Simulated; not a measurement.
# Si2In4S8, PBE: a self-consistent calculation at fixed positions

Program: an electronic-structure code (development build), plane waves with its own PAW datasets. The cell is a known structure type with other elements put in, at an estimated volume, with no exact symmetry. It was generated, and needn't be a real material.

## Input

Lengths are in Å, energies in eV and positions fractional. Keys for the starting density, mixing and convergence are left out.

```yaml
crystal:
  lattice:
    - [0.0162741, 5.40577827, 5.24968389]
    - [5.38181333, 0.0292092, 5.23674879]
    - [5.40824812, 5.41927897, 0.00277441]
  atoms:
    - { symbol: Si, position: [0.994609, 0.995637, 0.999834] }
    - { symbol: Si, position: [0.245398, 0.242551, 0.265949] }
    - { symbol: In, position: [0.621609, 0.61995, 0.634491] }
    - { symbol: In, position: [0.116805, 0.636252, 0.618531] }
    - { symbol: In, position: [0.627436, 0.632811, 0.12499] }
    - { symbol: In, position: [0.625534, 0.124728, 0.618726] }
    - { symbol: S, position: [0.396597, 0.392625, 0.37967] }
    - { symbol: S, position: [0.411827, 0.877261, 0.846998] }
    - { symbol: S, position: [0.369052, 0.396274, 0.835277] }
    - { symbol: S, position: [0.868623, 0.412503, 0.871069] }
    - { symbol: S, position: [0.844912, 0.389926, 0.382486] }
    - { symbol: S, position: [0.848961, 0.871439, 0.859926] }
    - { symbol: S, position: [0.390538, 0.828075, 0.390098] }
    - { symbol: S, position: [0.851937, 0.865177, 0.417615] }
kpoints:
  mp_grid: { grid: [3, 3, 3], shift: [0.5, 0.0, 0.5] }
magnetization:
  spin_polarized: false
scf:
  occupations: { method: fermi_dirac }
hamiltonian:
  pseudopotentials: { kind: paw }
  xc: pbe
basis:
  ecutwfc: 420
```

## Result

- Free energy: -30882.0001 eV per cell, -2205.8571 eV per atom (its zero depends on the PAW datasets)
- Energy extrapolated to zero smearing: -30881.9638 eV per cell
- Valence electrons: 108
- k-points at the start of the run: 14
- Spin: not polarised

Electrons near each atom are the smooth valence density's integral over a sphere (radii in Å: Si 1.40, In 1.40, S 1.32). The spheres may overlap, only waves up to 11 Å⁻¹ are summed, and the values aren't ionic charges.

| Atom | Electrons |
|---|---|
| Si 1 | 2.85 |
| Si 2 | 2.86 |
| In 3 | 11.55 |
| In 4 | 11.61 |
| In 5 | 11.63 |
| In 6 | 11.64 |
| S 7 | 5.42 |
| S 8 | 5.43 |
| S 9 | 5.38 |
| S 10 | 5.40 |
| S 11 | 5.41 |
| S 12 | 5.46 |
| S 13 | 5.45 |
| S 14 | 5.45 |

Long-wave Fourier components of the smooth valence density, as its integral over the cell times exp(-iG·r), in electrons:

| h k l | d, Å | Re | Im |
|---|---|---|---|
| 1 1 1 | 6.185 | -16.8 | -16.7 |
| 0 0 1 | 6.181 | -16.7 | 16.1 |
| 1 0 0 | 6.161 | -15.8 | 16.6 |
| 0 1 0 | 6.141 | -15.2 | 16.8 |
| 1 0 1 | 5.398 | 0.50 | 0.18 |
| 0 1 1 | 5.387 | -0.99 | 0.34 |
| 1 1 0 | 5.242 | -0.82 | 0.02 |
| 1 1 2 | 3.828 | 4.17 | 1.71 |
| 1 -1 0 | 3.798 | 3.90 | 0.64 |
| 2 1 1 | 3.766 | 4.08 | -0.38 |
| 1 0 -1 | 3.760 | 3.98 | 0.44 |
| 0 1 -1 | 3.755 | 3.93 | -0.79 |
| 1 2 1 | 3.753 | 4.20 | -1.91 |
| 2 1 2 | 3.255 | 11.9 | -13.1 |

This state isn't known to be the ground state.
